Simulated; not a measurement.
# Li2V2O4, r2SCAN: a self-consistent calculation at fixed positions

Program: an electronic-structure code (development build), plane waves with its own PAW datasets. The cell is a known structure type with other elements put in, at an estimated volume. It was generated, and needn't be a real material.

## Input

Lengths are in Å, energies in eV and positions fractional. Keys for the starting density, mixing and convergence are left out.

```yaml
crystal:
  lattice:
    - [4.5239099, 0.0, 0.0]
    - [0.0, 2.77404217, 0.0]
    - [0.0, 0.0, 5.68392955]
  atoms:
    - { symbol: Li, position: [0.25, 0.25, 0.083] }
    - { symbol: Li, position: [0.75, 0.75, 0.917] }
    - { symbol: V, position: [0.25, 0.25, 0.631] }
    - { symbol: V, position: [0.75, 0.75, 0.369] }
    - { symbol: O, position: [0.75, 0.25, 0.141] }
    - { symbol: O, position: [0.25, 0.75, 0.859] }
    - { symbol: O, position: [0.75, 0.25, 0.612] }
    - { symbol: O, position: [0.25, 0.75, 0.388] }
kpoints:
  mp_grid: { grid: [4, 6, 3], shift: [0.0, 0.5, 0.0] }
magnetization:
  spin_polarized: true
scf:
  occupations: { method: fermi_dirac, width: 0.0381 }
hamiltonian:
  pseudopotentials: { kind: paw }
  xc: r2scan
basis:
  ecutwfc: 500
```

## Result

- Free energy: -8527.6767 eV per cell, -1065.9596 eV per atom (its zero depends on the PAW datasets)
- Energy extrapolated to zero smearing: -8527.6766 eV per cell
- Valence electrons: 56
- k-points at the start of the run: 36 (the crystal's symmetry wasn't imposed)
- Spin: collinear
- Total spin moment of the cell: about 0.0 μB

Electrons near each atom are the smooth valence density's integral over a sphere (radii in Å: Li 1.40, V 1.40, O 0.95). The spheres may overlap, only waves up to 11 Å⁻¹ are summed, and the values aren't ionic charges. The spin moments are the program's own, from other spheres that don't overlap.

| Atom | Electrons | Spin moment, μB |
|---|---|---|
| Li 1 | 3.71 | 0.00 |
| Li 2 | 3.71 | 0.00 |
| V 3 | 13.09 | 1.39 |
| V 4 | 13.09 | -1.39 |
| O 5 | 5.84 | -0.03 |
| O 6 | 5.84 | 0.03 |
| O 7 | 5.79 | 0.00 |
| O 8 | 5.79 | 0.00 |

Long-wave Fourier components of the smooth valence density, as its integral over the cell times exp(-iG·r), in electrons:

| h k l | d, Å | Re | Im |
|---|---|---|---|
| 0 0 1 | 5.684 | -12.2 | 0.00 |
| 1 0 1 | 3.540 | 12.7 | 0.00 |
| 1 0 -1 | 3.540 | -12.7 | 0.00 |
| 0 0 2 | 2.842 | 0.34 | 0.00 |
| 0 1 1 | 2.493 | 7.74 | 0.00 |
| 0 1 -1 | 2.493 | -7.74 | 0.00 |
| 1 0 2 | 2.406 | -1.81 | 0.00 |
| 1 0 -2 | 2.406 | 1.79 | 0.00 |
| 1 1 0 | 2.365 | -2.02 | 0.00 |
| 1 -1 0 | 2.365 | 2.02 | 0.00 |
| 2 0 0 | 2.262 | -30.6 | 0.00 |
| 1 1 1 | 2.183 | 5.04 | 0.00 |
| 1 1 -1 | 2.183 | 5.00 | 0.00 |
| 1 -1 1 | 2.183 | -5.04 | 0.00 |

This state isn't known to be the ground state.
